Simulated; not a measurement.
# O6W2, PBE with spin-orbit coupling: a self-consistent calculation at fixed positions

Program: an electronic-structure code (development build), plane waves with its own PAW datasets. The cell is strained, with displaced atoms. It was generated, and needn't be a real material.

## Input

Lengths are in Å, energies in eV and positions fractional. Keys for the starting density, mixing and convergence are left out.

```yaml
crystal:
  lattice:
    - [5.48581229, 0.00758872, -0.01647879]
    - [0.00758872, 5.47737448, -0.00228994]
    - [-0.01110347, -0.00154297, 3.68324299]
  atoms:
    - { symbol: O, position: [0.24924241, 0.24706574, 0.47242804] }
    - { symbol: O, position: [0.76489362, 0.73660048, 0.53170117] }
    - { symbol: W, position: [0.25102044, 0.23099476, 0.9183715], spin: 1, spin_axis: [-0.00301, -0.00042, 1.0] }
    - { symbol: W, position: [0.75883826, 0.76652006, 0.07491784], spin: 1, spin_axis: [-0.00301, -0.00042, 1.0] }
    - { symbol: O, position: [0.01048882, 0.9961337, 0.02461429] }
    - { symbol: O, position: [0.48905987, 0.9877881, 0.00875045] }
    - { symbol: O, position: [0.49859395, 0.5027855, 0.99616713] }
    - { symbol: O, position: [0.00913472, 0.50427593, 0.0014899] }
kpoints:
  mp_grid: { grid: [4, 4, 5], shift: [0.0, 0.5, 0.0] }
magnetization:
  noncollinear: true
  spin_orbit: true
scf:
  occupations: { method: fermi_dirac }
hamiltonian:
  pseudopotentials: { kind: paw_fr }
  xc: pbe
basis:
  ecutwfc: 420
```

## Result

- Free energy: -24224.1135 eV per cell, -3028.0142 eV per atom (its zero depends on the PAW datasets)
- Energy extrapolated to zero smearing: -24224.1060 eV per cell
- Valence electrons: 64
- k-points at the start of the run: 80
- Spin: spinor wavefunctions, with every site's spin moment under 0.01 μB

Electrons near each atom are the smooth valence density's integral over a sphere (radii in Å: O 0.95, W 1.40). The spheres may overlap, only waves up to 11 Å⁻¹ are summed, and the values aren't ionic charges.

| Atom | Electrons |
|---|---|
| O 1 | 6.00 |
| O 2 | 5.94 |
| W 3 | 13.83 |
| W 4 | 13.63 |
| O 5 | 5.83 |
| O 6 | 5.80 |
| O 7 | 5.65 |
| O 8 | 5.68 |

Long-wave Fourier components of the smooth valence density, as its integral over the cell times exp(-iG·r), in electrons:

| h k l | d, Å | Re | Im |
|---|---|---|---|
| 1 0 0 | 5.486 | 1.05 | -1.17 |
| 0 1 0 | 5.477 | 1.89 | 0.82 |
| 1 1 0 | 3.881 | -27.6 | -0.22 |
| 1 -1 0 | 3.871 | 27.6 | -1.79 |
| 0 0 1 | 3.683 | 25.2 | -0.52 |
| 1 0 -1 | 3.066 | -5.34 | 0.00 |
| 0 1 -1 | 3.058 | -3.58 | 1.83 |
| 0 1 1 | 3.055 | 6.86 | -0.20 |
| 1 0 1 | 3.049 | 4.98 | -1.46 |
| 2 0 0 | 2.743 | -4.35 | 1.16 |
| 0 2 0 | 2.739 | -4.04 | -0.58 |
| 1 1 -1 | 2.678 | -3.39 | 0.52 |
| 1 -1 -1 | 2.673 | 2.13 | 0.20 |
| 1 1 1 | 2.665 | -1.93 | -0.76 |

This state isn't known to be the ground state.
